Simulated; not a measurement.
# Pb3Lu, PBE: a self-consistent calculation at fixed positions

Program: an electronic-structure code (development build), plane waves with its own PAW datasets. The cell matches entry 1522521 of the Crystallography Open Database, at 1.015 times its volume per atom.

## Input

Lengths are in Å, energies in eV and positions fractional. Keys for the starting density, mixing and convergence are left out.

```yaml
crystal:
  lattice:
    - [4.810157, 0.0, 0.0]
    - [0.0, 4.810157, 0.0]
    - [0.0, 0.0, 4.810157]
  atoms:
    - { symbol: Pb, position: [0.0, 0.5, 0.5] }
    - { symbol: Pb, position: [0.5, 0.0, 0.5] }
    - { symbol: Pb, position: [0.5, 0.5, 0.0] }
    - { symbol: Lu, position: [0.0, 0.0, 0.0] }
kpoints:
  mp_grid: { grid: [4, 4, 4], shift: [0.5, 0.5, 0.5] }
magnetization:
  spin_polarized: false
scf:
  occupations: { method: methfessel_paxton, width: 0.0167 }
  lower_state_search: "off"
hamiltonian:
  pseudopotentials: { kind: paw }
  xc: pbe
basis:
  ecutwfc: 420
```

## Result

- Free energy: -50452.3237 eV per cell, -12613.0809 eV per atom (its zero depends on the PAW datasets)
- Energy extrapolated to zero smearing: -50452.3237 eV per cell
- Valence electrons: 67
- k-points at the start of the run: 4
- Spin: not polarised

Electrons near each atom are the smooth valence density's integral over a sphere (radii in Å: Pb 1.40, Lu 1.40). The spheres may overlap, only waves up to 11 Å⁻¹ are summed, and the values aren't ionic charges.

| Atom | Electrons |
|---|---|
| Pb 1 | 12.06 |
| Pb 2 | 12.06 |
| Pb 3 | 12.06 |
| Lu 4 | 22.76 |

Long-wave Fourier components of the smooth valence density, as its integral over the cell times exp(-iG·r), in electrons:

| h k l | d, Å | Re | Im |
|---|---|---|---|
| 0 0 1 | 4.810 | 10.3 | 0.00 |
| 0 1 0 | 4.810 | 10.3 | 0.00 |
| 1 0 0 | 4.810 | 10.3 | 0.00 |
| 0 1 1 | 3.401 | 9.80 | 0.00 |
| 0 1 -1 | 3.401 | 9.80 | 0.00 |
| 1 0 1 | 3.401 | 9.80 | 0.00 |
| 1 0 -1 | 3.401 | 9.80 | 0.00 |
| 1 1 0 | 3.401 | 9.80 | 0.00 |
| 1 -1 0 | 3.401 | 9.80 | 0.00 |
| 1 1 1 | 2.777 | 36.9 | 0.00 |
| 1 1 -1 | 2.777 | 36.9 | 0.00 |
| 1 -1 1 | 2.777 | 36.9 | 0.00 |
| 1 -1 -1 | 2.777 | 36.9 | 0.00 |
| 0 0 2 | 2.405 | 31.8 | 0.00 |

This state isn't known to be the ground state.
